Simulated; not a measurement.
# Tl4Zn3Cd, PBE: a self-consistent calculation at fixed positions

Program: an electronic-structure code (development build), plane waves with its own PAW datasets. The cell is a crystal's, with a point defect. It was generated, and needn't be a real material.

## Input

Lengths are in Å, energies in eV and positions fractional. Keys for the starting density, mixing and convergence are left out.

```yaml
crystal:
  lattice:
    - [7.136529, 0.062424, 0.120739]
    - [0.062424, 7.146046, -0.066368]
    - [0.060369, -0.033184, 3.673839]
  atoms:
    - { symbol: Tl, position: [0.985497, 0.993051, 0.012404] }
    - { symbol: Tl, position: [0.015039, 0.517941, 0.027313] }
    - { symbol: Tl, position: [0.473953, 0.993949, 0.060731] }
    - { symbol: Tl, position: [0.537248, 0.469706, 0.082424] }
    - { symbol: Zn, position: [0.283524, 0.230015, 0.469704] }
    - { symbol: Cd, position: [0.302435, 0.705232, 0.547357] }
    - { symbol: Zn, position: [0.762317, 0.248925, 0.544954] }
    - { symbol: Zn, position: [0.803071, 0.745947, 0.502473] }
kpoints:
  mp_grid: { grid: [3, 3, 5], shift: [0.5, 0.5, 0.0] }
magnetization:
  spin_polarized: false
scf:
  occupations: { method: gaussian, width: 0.0248 }
  lower_state_search: "off"
hamiltonian:
  pseudopotentials: { kind: paw }
  xc: pbe
basis:
  ecutwfc: 420
```

## Result

- Free energy: -63985.8567 eV per cell, -7998.2321 eV per atom (its zero depends on the PAW datasets)
- Energy extrapolated to zero smearing: -63985.8557 eV per cell
- Valence electrons: 108
- k-points at the start of the run: 23
- Spin: not polarised

Electrons near each atom are the smooth valence density's integral over a sphere (radii in Å: Tl 1.40, Zn 1.40, Cd 1.40). The spheres may overlap, only waves up to 11 Å⁻¹ are summed, and the values aren't ionic charges.

| Atom | Electrons |
|---|---|
| Tl 1 | 11.27 |
| Tl 2 | 11.30 |
| Tl 3 | 11.31 |
| Tl 4 | 11.32 |
| Zn 5 | 11.07 |
| Cd 6 | 18.73 |
| Zn 7 | 11.01 |
| Zn 8 | 11.06 |

Long-wave Fourier components of the smooth valence density, as its integral over the cell times exp(-iG·r), in electrons:

| h k l | d, Å | Re | Im |
|---|---|---|---|
| 0 1 0 | 7.144 | -3.67 | 6.72 |
| 1 0 0 | 7.133 | -3.42 | -5.97 |
| 1 1 0 | 5.094 | 7.55 | 3.45 |
| 1 -1 0 | 5.003 | -5.64 | -1.53 |
| 0 0 1 | 3.672 | -10.3 | -3.89 |
| 0 2 0 | 3.572 | -8.10 | -8.29 |
| 2 0 0 | 3.566 | -5.45 | 18.8 |
| 1 0 1 | 3.310 | 4.37 | 8.78 |
| 0 1 -1 | 3.291 | 7.32 | -4.86 |
| 0 1 1 | 3.241 | -0.23 | -4.39 |
| 1 0 -1 | 3.221 | 4.18 | 1.13 |
| 1 2 0 | 3.217 | -6.82 | 1.42 |
| 2 1 0 | 3.214 | -6.64 | 5.50 |
| 1 -2 0 | 3.171 | 12.0 | 4.39 |

This state isn't known to be the ground state.
